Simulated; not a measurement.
# Sn2S2Rh3, PBE: a self-consistent calculation at fixed positions

Program: an electronic-structure code (development build), plane waves with its own PAW datasets. The cell is a known structure type with other elements put in, then strained and with its atoms displaced. It was generated, and needn't be a real material.

## Input

Lengths are in Å, energies in eV and positions fractional. Keys for the starting density, mixing and convergence are left out.

```yaml
crystal:
  lattice:
    - [5.551806, -0.000953, -0.19905]
    - [2.717818, 4.926572, 0.086382]
    - [2.554469, 1.792773, 4.487841]
  atoms:
    - { symbol: Sn, position: [0.503587, 0.500662, 0.51066] }
    - { symbol: S, position: [0.205484, 0.213082, 0.211897] }
    - { symbol: S, position: [0.773332, 0.789525, 0.790573] }
    - { symbol: Sn, position: [0.017434, 0.997761, 0.010584] }
    - { symbol: Rh, position: [0.005925, 0.519218, 0.465819] }
    - { symbol: Rh, position: [0.506268, 0.002761, 0.497353] }
    - { symbol: Rh, position: [0.494414, 0.502879, 0.996345] }
kpoints:
  mp_grid: { grid: [4, 4, 4], shift: [0.0, 0.5, 0.5] }
magnetization:
  spin_polarized: false
scf:
  occupations: { method: fermi_dirac }
  lower_state_search: "off"
hamiltonian:
  pseudopotentials: { kind: paw }
  xc: pbe
basis:
  ecutwfc: 420
```

## Result

- Free energy: -33064.0133 eV per cell, -4723.4305 eV per atom (its zero depends on the PAW datasets)
- Energy extrapolated to zero smearing: -33063.9539 eV per cell
- Valence electrons: 91
- k-points at the start of the run: 32
- Spin: not polarised

Electrons near each atom are the smooth valence density's integral over a sphere (radii in Å: Sn 1.40, S 1.32, Rh 1.40). The spheres may overlap, only waves up to 11 Å⁻¹ are summed, and the values aren't ionic charges.

| Atom | Electrons |
|---|---|
| Sn 1 | 12.25 |
| S 2 | 5.61 |
| S 3 | 5.65 |
| Sn 4 | 12.26 |
| Rh 5 | 16.47 |
| Rh 6 | 16.72 |
| Rh 7 | 16.56 |

Long-wave Fourier components of the smooth valence density, as its integral over the cell times exp(-iG·r), in electrons:

| h k l | d, Å | Re | Im |
|---|---|---|---|
| 1 0 0 | 4.716 | -12.2 | -1.27 |
| 0 1 0 | 4.520 | -11.6 | 1.87 |
| 0 0 1 | 4.506 | -11.3 | -2.84 |
| 1 1 1 | 4.483 | 35.5 | -0.20 |
| 0 1 1 | 4.118 | 0.23 | 0.04 |
| 1 1 0 | 3.985 | 0.42 | 1.42 |
| 1 0 1 | 3.755 | 0.49 | -6.15 |
| 1 0 -1 | 2.918 | 10.5 | 2.32 |
| 1 -1 0 | 2.831 | 9.71 | -0.84 |
| 1 2 1 | 2.812 | 7.71 | -1.89 |
| 2 1 1 | 2.769 | 7.49 | -2.33 |
| 1 1 2 | 2.721 | 7.54 | -4.54 |
| 0 1 -1 | 2.698 | 8.55 | -1.42 |
| 1 -1 -1 | 2.515 | 27.9 | -1.90 |

This state isn't known to be the ground state.
